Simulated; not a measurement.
# Eu4SbP2, PBE: a self-consistent calculation at fixed positions

Program: an electronic-structure code (development build), plane waves with its own PAW datasets. The cell is a known structure type with other elements put in, then strained and with its atoms displaced. It was generated, and needn't be a real material.

## Input

Lengths are in Å, energies in eV and positions fractional. Keys for the starting density, mixing and convergence are left out.

```yaml
crystal:
  lattice:
    - [5.761434, -0.047128, 0.202873]
    - [-2.921531, 4.887625, -0.034372]
    - [0.370827, -3.11154, 9.366101]
  atoms:
    - { symbol: Eu, position: [0.206455, 0.406505, 0.632117] }
    - { symbol: Eu, position: [0.790939, 0.582472, 0.385228] }
    - { symbol: Sb, position: [0.002316, 0.002375, 0.997679] }
    - { symbol: P, position: [0.111321, 0.192152, 0.292215] }
    - { symbol: P, position: [0.910292, 0.811916, 0.716724] }
    - { symbol: Eu, position: [0.391796, 0.80356, 0.200159] }
    - { symbol: Eu, position: [0.591555, 0.181707, 0.800415] }
kpoints:
  mp_grid: { grid: [4, 4, 2], shift: [0.5, 0.0, 0.5] }
magnetization:
  spin_polarized: false
scf:
  occupations: { method: fermi_dirac }
  lower_state_search: "off"
hamiltonian:
  pseudopotentials: { kind: paw }
  xc: pbe
total_charge: 2
basis:
  ecutwfc: 420
```

## Result

- Free energy: -43052.9691 eV per cell, -6150.4242 eV per atom (its zero depends on the PAW datasets)
- Energy extrapolated to zero smearing: -43051.1690 eV per cell
- Valence electrons: 91
- k-points at the start of the run: 16
- Spin: not polarised

Electrons near each atom are the smooth valence density's integral over a sphere (radii in Å: Eu 1.40, Sb 1.40, P 1.39). The spheres may overlap, only waves up to 11 Å⁻¹ are summed, and the values aren't ionic charges.

| Atom | Electrons |
|---|---|
| Eu 1 | 14.58 |
| Eu 2 | 14.57 |
| Sb 3 | 12.92 |
| P 4 | 4.17 |
| P 5 | 4.23 |
| Eu 6 | 14.54 |
| Eu 7 | 14.56 |

Long-wave Fourier components of the smooth valence density, as its integral over the cell times exp(-iG·r), in electrons:

| h k l | d, Å | Re | Im |
|---|---|---|---|
| 0 0 1 | 9.390 | -0.74 | 1.47 |
| 1 0 0 | 4.901 | 3.45 | -1.65 |
| 1 -1 0 | 4.873 | 3.24 | -0.66 |
| 1 -1 1 | 4.775 | -2.21 | 1.84 |
| 0 1 -1 | 4.768 | 3.91 | -0.67 |
| 0 0 2 | 4.695 | -14.3 | 0.68 |
| 0 1 0 | 4.637 | 2.02 | -0.55 |
| 1 0 -1 | 4.531 | 0.13 | -1.38 |
| 1 0 1 | 4.180 | -1.42 | -1.08 |
| 1 -1 -1 | 3.982 | -0.44 | 0.14 |
| 0 1 -2 | 3.949 | -1.73 | 0.06 |
| 1 -1 2 | 3.827 | 50.1 | -2.01 |
| 0 1 1 | 3.734 | 49.8 | 0.78 |
| 1 0 -2 | 3.570 | 48.3 | 3.37 |

This state isn't known to be the ground state.
